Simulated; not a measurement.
# Be3Y, r2SCAN: a self-consistent calculation at fixed positions

Program: an electronic-structure code (development build), plane waves with its own PAW datasets. The cell is a known structure type with other elements put in, at an estimated volume. It was generated, and needn't be a real material.

## Input

Lengths are in Å, energies in eV and positions fractional. Keys for the starting density, mixing and convergence are left out.

```yaml
crystal:
  lattice:
    - [3.752734, 0.0, 0.0]
    - [0.0, 3.752734, 0.0]
    - [0.0, 0.0, 3.752734]
  atoms:
    - { symbol: Be, position: [0.0, 0.5, 0.5] }
    - { symbol: Be, position: [0.5, 0.0, 0.5] }
    - { symbol: Be, position: [0.5, 0.5, 0.0] }
    - { symbol: "Y", position: [0.0, 0.0, 0.0] }
kpoints:
  mp_grid: { grid: [5, 5, 5], shift: [0.0, 0.0, 0.0] }
magnetization:
  spin_polarized: false
scf:
  occupations: { method: methfessel_paxton, width: 0.0139 }
  lower_state_search: "off"
hamiltonian:
  pseudopotentials: { kind: paw }
  xc: r2scan
basis:
  ecutwfc: 500
```

## Result

- Free energy: -4137.2582 eV per cell, -1034.3146 eV per atom (its zero depends on the PAW datasets)
- Energy extrapolated to zero smearing: -4137.2582 eV per cell
- Valence electrons: 17
- k-points at the start of the run: 10
- Spin: not polarised

Electrons near each atom are the smooth valence density's integral over a sphere (radii in Å: Be 1.31, Y 1.40). The spheres may overlap, only waves up to 11 Å⁻¹ are summed, and the values aren't ionic charges.

| Atom | Electrons |
|---|---|
| Be 1 | 1.82 |
| Be 2 | 1.82 |
| Be 3 | 1.82 |
| Y 4 | 9.27 |

Long-wave Fourier components of the smooth valence density, as its integral over the cell times exp(-iG·r), in electrons:

| h k l | d, Å | Re | Im |
|---|---|---|---|
| 0 0 1 | 3.753 | 5.78 | 0.00 |
| 0 1 0 | 3.753 | 5.78 | 0.00 |
| 1 0 0 | 3.753 | 5.78 | 0.00 |
| 0 1 1 | 2.654 | 4.15 | 0.00 |
| 0 1 -1 | 2.654 | 4.15 | 0.00 |
| 1 0 1 | 2.654 | 4.15 | 0.00 |
| 1 0 -1 | 2.654 | 4.15 | 0.00 |
| 1 1 0 | 2.654 | 4.15 | 0.00 |
| 1 -1 0 | 2.654 | 4.15 | 0.00 |
| 1 1 1 | 2.167 | 3.47 | 0.00 |
| 1 1 -1 | 2.167 | 3.47 | 0.00 |
| 1 -1 1 | 2.167 | 3.47 | 0.00 |
| 1 -1 -1 | 2.167 | 3.47 | 0.00 |
| 0 0 2 | 1.876 | 2.50 | 0.00 |

This state isn't known to be the ground state.
